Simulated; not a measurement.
# GdAu2, PBE: a self-consistent calculation at fixed positions

Program: an electronic-structure code (development build), plane waves with its own PAW datasets. The cell is a known structure type with other elements put in, then strained and with its atoms displaced. It was generated, and needn't be a real material.

## Input

Lengths are in Å, energies in eV and positions fractional. Keys for the starting density, mixing and convergence are left out.

```yaml
crystal:
  lattice:
    - [-0.061345, 3.694764, -0.051268]
    - [3.691897, -0.061345, -0.040746]
    - [1.864667, 1.878855, -4.445549]
  atoms:
    - { symbol: Gd, position: [0.01333, 0.979532, 0.026211] }
    - { symbol: Au, position: [0.374536, 0.302232, 0.340356] }
    - { symbol: Au, position: [0.712965, 0.69281, 0.622967] }
kpoints:
  mp_grid: { grid: [5, 5, 4], shift: [0.0, 0.5, 0.0] }
magnetization:
  spin_polarized: false
scf:
  occupations: { method: fermi_dirac }
  lower_state_search: "off"
hamiltonian:
  pseudopotentials: { kind: paw }
  xc: pbe
basis:
  ecutwfc: 420
```

## Result

- Free energy: -35625.5770 eV per cell, -11875.1923 eV per atom (its zero depends on the PAW datasets)
- Energy extrapolated to zero smearing: -35625.1439 eV per cell
- Valence electrons: 56
- k-points at the start of the run: 51
- Spin: not polarised

Electrons near each atom are the smooth valence density's integral over a sphere (radii in Å: Gd 1.40, Au 1.40). The spheres may overlap, only waves up to 11 Å⁻¹ are summed, and the values aren't ionic charges.

| Atom | Electrons |
|---|---|
| Gd 1 | 16.03 |
| Au 2 | 17.98 |
| Au 3 | 17.97 |

Long-wave Fourier components of the smooth valence density, as the integral over the cell of the density times exp(-iG·r), in electrons:

| h k l | d, Å | Re | Im |
|---|---|---|---|
| 0 0 1 | 4.397 | -5.43 | -4.42 |
| 1 0 1 | 3.439 | 1.79 | -1.35 |
| 0 1 1 | 3.431 | -1.70 | -2.20 |
| 0 1 0 | 3.375 | 2.76 | 1.36 |
| 1 0 0 | 3.370 | -0.55 | 2.46 |
| 1 -1 0 | 2.655 | 28.8 | -7.86 |
| 1 1 1 | 2.567 | 28.8 | -3.96 |
| 1 0 2 | 2.329 | 24.3 | -3.98 |
| 0 1 2 | 2.321 | 24.8 | 2.67 |
| 1 -1 1 | 2.277 | -5.24 | -0.72 |
| 0 1 -1 | 2.270 | 23.5 | 0.63 |
| 1 -1 -1 | 2.269 | 0.15 | 2.97 |
| 1 0 -1 | 2.265 | 23.3 | -5.77 |
| 1 1 2 | 2.252 | -2.64 | -1.92 |

This state isn't known to be the ground state. Spin polarisation was switched off, and a magnetic state may lie much lower.
